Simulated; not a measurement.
# K2NaF6Mo, r2SCAN +U: a self-consistent calculation at fixed positions

Program: an electronic-structure code (development build), plane waves with its own PAW datasets. The cell is strained, with displaced atoms. It was generated, and needn't be a real material.

## Input

Lengths are in Å, energies in eV and positions fractional. Keys for the starting density, mixing and convergence are left out.

```yaml
crystal:
  lattice:
    - [-0.095704, 4.17227, 4.347539]
    - [4.223625, -0.008727, 4.260562]
    - [4.21487, 4.076539, 2.8e-05]
  atoms:
    - { symbol: K, position: [0.243094, 0.240352, 0.252035] }
    - { symbol: K, position: [0.751975, 0.742917, 0.758707] }
    - { symbol: Na, position: [0.491575, 0.508375, 0.50635] }
    - { symbol: F, position: [0.745616, 0.247689, 0.236765] }
    - { symbol: F, position: [0.243323, 0.761081, 0.238024] }
    - { symbol: F, position: [0.234412, 0.760103, 0.768876] }
    - { symbol: F, position: [0.76174, 0.250675, 0.742411] }
    - { symbol: F, position: [0.236294, 0.234894, 0.76907] }
    - { symbol: F, position: [0.744746, 0.759585, 0.244251] }
    - { symbol: Mo, position: [0.004749, 0.002731, 0.997858] }
kpoints:
  mp_grid: { grid: [4, 4, 4], shift: [0.5, 0.5, 0.5] }
magnetization:
  spin_polarized: true
scf:
  occupations: { method: gaussian, width: 0.1945 }
hamiltonian:
  pseudopotentials: { kind: paw }
  xc: r2scan
  hubbard:
    projectors: all-electron-ortho-atomic
    sites: [{ species: Mo, l: d, u_eff: 1.96 }]
    double_counting: amf
basis:
  ecutwfc: 500
```

## Result

- Free energy: -14412.0572 eV per cell, -1441.2057 eV per atom (its zero depends on the PAW datasets)
- Energy extrapolated to zero smearing: -14412.0572 eV per cell
- Valence electrons: 83
- k-points at the start of the run: 32
- Spin: collinear
- Total spin moment of the cell: about 3.0 μB

Electrons near each atom are the smooth valence density's integral over a sphere (radii in Å: K 1.40, Na 1.40, F 0.96, Mo 1.40). The spheres may overlap, only waves up to 11 Å⁻¹ are summed, and the values aren't ionic charges. The spin moments are the program's own, from other spheres that don't overlap.

| Atom | Electrons | Spin moment, μB |
|---|---|---|
| K 1 | 7.80 | 0.00 |
| K 2 | 7.80 | 0.00 |
| Na 3 | 8.66 | 0.00 |
| F 4 | 6.75 | 0.05 |
| F 5 | 6.78 | 0.07 |
| F 6 | 6.77 | 0.06 |
| F 7 | 6.76 | 0.05 |
| F 8 | 6.77 | 0.06 |
| F 9 | 6.73 | 0.04 |
| Mo 10 | 12.84 | 1.56 |

Eigenvalues of the Hubbard occupation matrices (spin up; spin down):

- Mo 10 4d: 0.22 0.23 0.98 0.98 0.99; 0.12 0.12 0.12 0.22 0.23

Long-wave Fourier components of the smooth valence density, as the integral over the cell of the density times exp(-iG·r), in electrons:

| h k l | d, Å | Re | Im |
|---|---|---|---|
| 1 0 0 | 4.993 | 4.90 | -0.61 |
| 0 1 0 | 4.860 | 4.92 | 0.22 |
| 1 1 1 | 4.846 | 4.27 | 0.01 |
| 0 0 1 | 4.842 | 5.64 | 0.35 |
| 1 1 0 | 4.303 | 17.4 | -2.51 |
| 0 1 1 | 4.266 | 17.3 | -0.44 |
| 1 0 1 | 4.127 | 17.1 | 0.39 |
| 1 0 -1 | 3.060 | 13.7 | -2.11 |
| 2 1 1 | 3.009 | 13.3 | 0.05 |
| 1 -1 0 | 3.003 | 13.4 | -0.50 |
| 1 2 1 | 2.999 | 13.4 | -0.99 |
| 0 1 -1 | 2.949 | 13.2 | 0.91 |
| 1 1 2 | 2.930 | 13.2 | -1.55 |
| 2 1 0 | 2.618 | -0.38 | -1.12 |

This state isn't known to be the ground state.
